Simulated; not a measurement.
# Pr2Fe2Si4, a composed functional: a self-consistent calculation at fixed positions

Program: an electronic-structure code (development build), plane waves with its own PAW datasets. The cell is strained, with displaced atoms. It was generated, and needn't be a real material.

## Input

Lengths are in Å, energies in eV and positions fractional. Keys for the starting density, mixing and convergence are left out.

```yaml
crystal:
  lattice:
    - [4.197409, 0.005446, -0.000775]
    - [2.087396, -8.653854, 0.057501]
    - [0.000759, 0.027286, -4.123629]
  atoms:
    - { symbol: Pr, position: [0.11983, 0.776685, 0.750649] }
    - { symbol: Pr, position: [0.884405, 0.212953, 0.223605] }
    - { symbol: Fe, position: [0.772506, 0.517844, 0.773546] }
    - { symbol: Fe, position: [0.266728, 0.505665, 0.238314] }
    - { symbol: Si, position: [0.477743, 0.061294, 0.787449] }
    - { symbol: Si, position: [0.515775, 0.924734, 0.255609] }
    - { symbol: Si, position: [0.317498, 0.36419, 0.717708] }
    - { symbol: Si, position: [0.663879, 0.62521, 0.265433] }
kpoints:
  mp_grid: { grid: [5, 2, 5], shift: [0.5, 0.0, 0.0] }
magnetization:
  spin_polarized: false
scf:
  occupations: { method: fermi_dirac }
  lower_state_search: "off"
hamiltonian:
  pseudopotentials: { kind: paw }
  xc: { exchange: { slater: 0.29, pbe: 0.71 }, correlation: pbe }
basis:
  ecutwfc: 420
```

## Result

- Free energy: -25133.1234 eV per cell, -3141.6404 eV per atom (its zero depends on the PAW datasets)
- Energy extrapolated to zero smearing: -25132.6982 eV per cell
- Valence electrons: 74
- k-points at the start of the run: 26
- Spin: not polarised

Electrons near each atom are the smooth valence density's integral over a sphere (radii in Å: Pr 1.40, Fe 1.40, Si 1.40). The spheres may overlap, only waves up to 11 Å⁻¹ are summed, and the values aren't ionic charges.

| Atom | Electrons |
|---|---|
| Pr 1 | 10.41 |
| Pr 2 | 10.38 |
| Fe 3 | 15.93 |
| Fe 4 | 15.94 |
| Si 5 | 3.41 |
| Si 6 | 3.42 |
| Si 7 | 3.46 |
| Si 8 | 3.82 |

Long-wave Fourier components of the smooth valence density, as its integral over the cell times exp(-iG·r), in electrons:

| h k l | d, Å | Re | Im |
|---|---|---|---|
| 0 1 0 | 8.656 | -24.4 | 2.54 |
| 0 2 0 | 4.328 | 13.9 | -4.77 |
| 0 0 1 | 4.123 | 4.13 | -0.09 |
| 1 0 0 | 4.082 | 6.34 | -0.41 |
| 1 1 0 | 4.077 | 6.24 | 0.16 |
| 0 1 -1 | 3.742 | 9.35 | -0.82 |
| 0 1 1 | 3.704 | -12.9 | -1.07 |
| 1 -1 0 | 3.399 | -5.87 | 0.42 |
| 1 2 0 | 3.390 | -2.66 | -0.78 |
| 0 2 -1 | 3.005 | 4.89 | -0.45 |
| 0 2 1 | 2.966 | -1.11 | -1.89 |
| 1 0 1 | 2.906 | -12.5 | 4.38 |
| 1 1 -1 | 2.903 | -13.0 | 3.33 |
| 1 0 -1 | 2.896 | 14.0 | -1.43 |

This state isn't known to be the ground state.
